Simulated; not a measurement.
# Fe, a composed functional: a self-consistent calculation at fixed positions

Program: an electronic-structure code (development build), plane waves with its own PAW datasets. The system is an isolated atom, molecule or cluster in a periodic box.

## Input

Lengths are in Å, energies in eV and positions fractional. Keys for the starting density, mixing and convergence are left out.

```yaml
crystal:
  lattice:
    - [7.585103, 0.0, 0.0]
    - [0.0, 7.585103, 0.0]
    - [0.0, 0.0, 7.585103]
  atoms:
    - { symbol: Fe, position: [0.5, 0.5, 0.5], spin: 4.0 }
kpoints:
  mp_grid: { grid: [1, 1, 1], shift: [0.0, 0.0, 0.0] }
magnetization:
  spin_polarized: true
scf:
  occupations: { method: fermi_dirac, width: 0.0124 }
hamiltonian:
  pseudopotentials: { kind: paw }
  xc: { exchange: r2scan, correlation: pbesol }
basis:
  ecutwfc: 500
```

## Result

- Free energy: -4485.2435 eV per cell, -4485.2435 eV per atom (its zero depends on the PAW datasets)
- Energy extrapolated to zero smearing: -4485.2435 eV per cell
- Valence electrons: 16
- k-points at the start of the run: 1 (the crystal's symmetry wasn't imposed)
- Spin: collinear
- Total spin moment of the cell: about 4.0 μB

Electrons near each atom are the smooth valence density's integral over a sphere (radii in Å: Fe 1.40). The spheres may overlap, only waves up to 11 Å⁻¹ are summed, and the values aren't ionic charges. The spin moments are the program's own, from other spheres that don't overlap.

| Atom | Electrons | Spin moment, μB |
|---|---|---|
| Fe 1 | 14.68 | 4.01 |

Long-wave Fourier components of the smooth valence density, as its integral over the cell times exp(-iG·r), in electrons:

| h k l | d, Å | Re | Im |
|---|---|---|---|
| 0 0 1 | 7.585 | -14.9 | 0.00 |
| 0 1 0 | 7.585 | -14.9 | 0.00 |
| 1 0 0 | 7.585 | -15.0 | 0.00 |
| 0 1 1 | 5.364 | 13.9 | 0.00 |
| 0 1 -1 | 5.364 | 13.9 | 0.00 |
| 1 0 1 | 5.364 | 14.1 | 0.00 |
| 1 0 -1 | 5.364 | 14.1 | 0.00 |
| 1 1 0 | 5.364 | 14.1 | 0.00 |
| 1 -1 0 | 5.364 | 14.1 | 0.00 |
| 1 1 1 | 4.379 | -13.3 | 0.00 |
| 1 1 -1 | 4.379 | -13.3 | 0.00 |
| 1 -1 1 | 4.379 | -13.3 | 0.00 |
| 1 -1 -1 | 4.379 | -13.3 | 0.00 |
| 0 0 2 | 3.793 | 12.5 | 0.00 |

This state isn't known to be the ground state.
